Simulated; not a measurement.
# Ca, r2SCAN: a self-consistent calculation at fixed positions

Program: an electronic-structure code (development build), plane waves with its own PAW datasets. The system is an isolated atom, molecule or cluster in a periodic box.

## Input

Lengths are in Å, energies in eV and positions fractional. Keys for the starting density, mixing and convergence are left out.

```yaml
crystal:
  lattice:
    - [11.996096, 0.0, 0.0]
    - [0.0, 11.984208, 0.0]
    - [0.0, 0.0, 10.651458]
  atoms:
    - { symbol: Ca, position: [0.129186, 0.445716, 0.192489] }
kpoints:
  mp_grid: { grid: [1, 1, 1], shift: [0.0, 0.0, 0.0] }
magnetization:
  spin_polarized: false
scf:
  occupations: { method: fermi_dirac }
  lower_state_search: "off"
hamiltonian:
  pseudopotentials: { kind: paw }
  xc: r2scan
basis:
  ecutwfc: 500
```

## Result

- Free energy: -1819.5998 eV per cell, -1819.5998 eV per atom (its zero depends on the PAW datasets)
- Energy extrapolated to zero smearing: -1819.5997 eV per cell
- Valence electrons: 10
- k-points at the start of the run: 1
- Spin: not polarised

Electrons near each atom are the smooth valence density's integral over a sphere (radii in Å: Ca 1.40). The spheres may overlap, only waves up to 11 Å⁻¹ are summed, and the values aren't ionic charges.

| Atom | Electrons |
|---|---|
| Ca 1 | 8.18 |

Long-wave Fourier components of the smooth valence density, as its integral over the cell times exp(-iG·r), in electrons:

| h k l | d, Å | Re | Im |
|---|---|---|---|
| 1 0 0 | 11.996 | 6.46 | -6.81 |
| 0 1 0 | 11.984 | -8.85 | -3.14 |
| 0 0 1 | 10.652 | 3.26 | -8.64 |
| 1 1 0 | 8.478 | -7.90 | 4.02 |
| 1 -1 0 | 8.478 | -3.60 | 8.10 |
| 1 0 1 | 7.965 | -3.80 | -7.87 |
| 1 0 -1 | 7.965 | 8.05 | 3.38 |
| 0 1 1 | 7.961 | -5.64 | 6.67 |
| 0 1 -1 | 7.961 | -0.18 | -8.73 |
| 1 1 1 | 6.633 | 0.91 | 8.25 |
| 1 1 -1 | 6.633 | -6.14 | -5.59 |
| 1 -1 1 | 6.633 | 5.91 | 5.84 |
| 1 -1 -1 | 6.633 | -8.29 | -0.47 |
| 2 0 0 | 5.998 | -0.42 | -8.02 |

This state isn't known to be the ground state.
